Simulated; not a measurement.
# Ir6Mo2, r2SCAN with spin-orbit coupling: a self-consistent calculation at fixed positions

Program: an electronic-structure code (development build), plane waves with its own PAW datasets. The cell is strained, with displaced atoms. It was generated, and needn't be a real material.

## Input

Lengths are in Å, energies in eV and positions fractional. Keys for the starting density, mixing and convergence are left out.

```yaml
crystal:
  lattice:
    - [2.834302, 4.763502, -0.021329]
    - [-2.79264, 4.739448, 0.005795]
    - [-0.021677, -0.007167, 4.371388]
  atoms:
    - { symbol: Ir, position: [0.855055, 0.812292, 0.27409] }
    - { symbol: Ir, position: [0.172721, 0.644018, 0.765267] }
    - { symbol: Ir, position: [0.377679, 0.824919, 0.239154] }
    - { symbol: Ir, position: [0.204806, 0.14865, 0.732874] }
    - { symbol: Ir, position: [0.823532, 0.323422, 0.298086] }
    - { symbol: Ir, position: [0.681013, 0.153981, 0.779823] }
    - { symbol: Mo, position: [0.343403, 0.325212, 0.251724] }
    - { symbol: Mo, position: [0.679133, 0.656978, 0.765993] }
kpoints:
  mp_grid: { grid: [4, 4, 4], shift: [0.0, 0.0, 0.0] }
magnetization:
  noncollinear: true
  spin_orbit: true
scf:
  occupations: { method: fermi_dirac }
hamiltonian:
  pseudopotentials: { kind: paw_fr }
  xc: r2scan
basis:
  ecutwfc: 500
```

## Result

- Free energy: -81469.1005 eV per cell, -10183.6376 eV per atom (its zero depends on the PAW datasets)
- Energy extrapolated to zero smearing: -81469.0113 eV per cell
- Valence electrons: 130
- k-points at the start of the run: 36
- Spin: spinor wavefunctions, with every site's spin moment under 0.01 μB

Electrons near each atom are the smooth valence density's integral over a sphere (radii in Å: Ir 1.40, Mo 1.40). The spheres may overlap, only waves up to 11 Å⁻¹ are summed, and the values aren't ionic charges.

| Atom | Electrons |
|---|---|
| Ir 1 | 16.25 |
| Ir 2 | 16.22 |
| Ir 3 | 16.26 |
| Ir 4 | 16.26 |
| Ir 5 | 16.25 |
| Ir 6 | 16.25 |
| Mo 7 | 12.90 |
| Mo 8 | 12.91 |

Long-wave Fourier components of the smooth valence density, as its integral over the cell times exp(-iG·r), in electrons:

| h k l | d, Å | Re | Im |
|---|---|---|---|
| 1 0 0 | 4.860 | -1.64 | 1.48 |
| 0 1 0 | 4.823 | 1.77 | 0.47 |
| 1 1 0 | 4.751 | -1.24 | 1.41 |
| 0 0 1 | 4.371 | -1.76 | 0.36 |
| 1 0 -1 | 3.266 | -9.78 | -3.05 |
| 0 1 1 | 3.250 | 5.24 | 3.49 |
| 1 0 1 | 3.234 | 1.88 | -0.59 |
| 0 1 -1 | 3.228 | -4.15 | 2.27 |
| 1 1 -1 | 3.222 | 5.98 | 4.21 |
| 1 1 1 | 3.212 | -4.29 | 2.21 |
| 1 -1 0 | 2.813 | -4.53 | -1.23 |
| 2 1 0 | 2.771 | -2.59 | 11.0 |
| 1 2 0 | 2.750 | -3.88 | -5.33 |
| 2 0 0 | 2.430 | -28.2 | 5.80 |

This state isn't known to be the ground state.
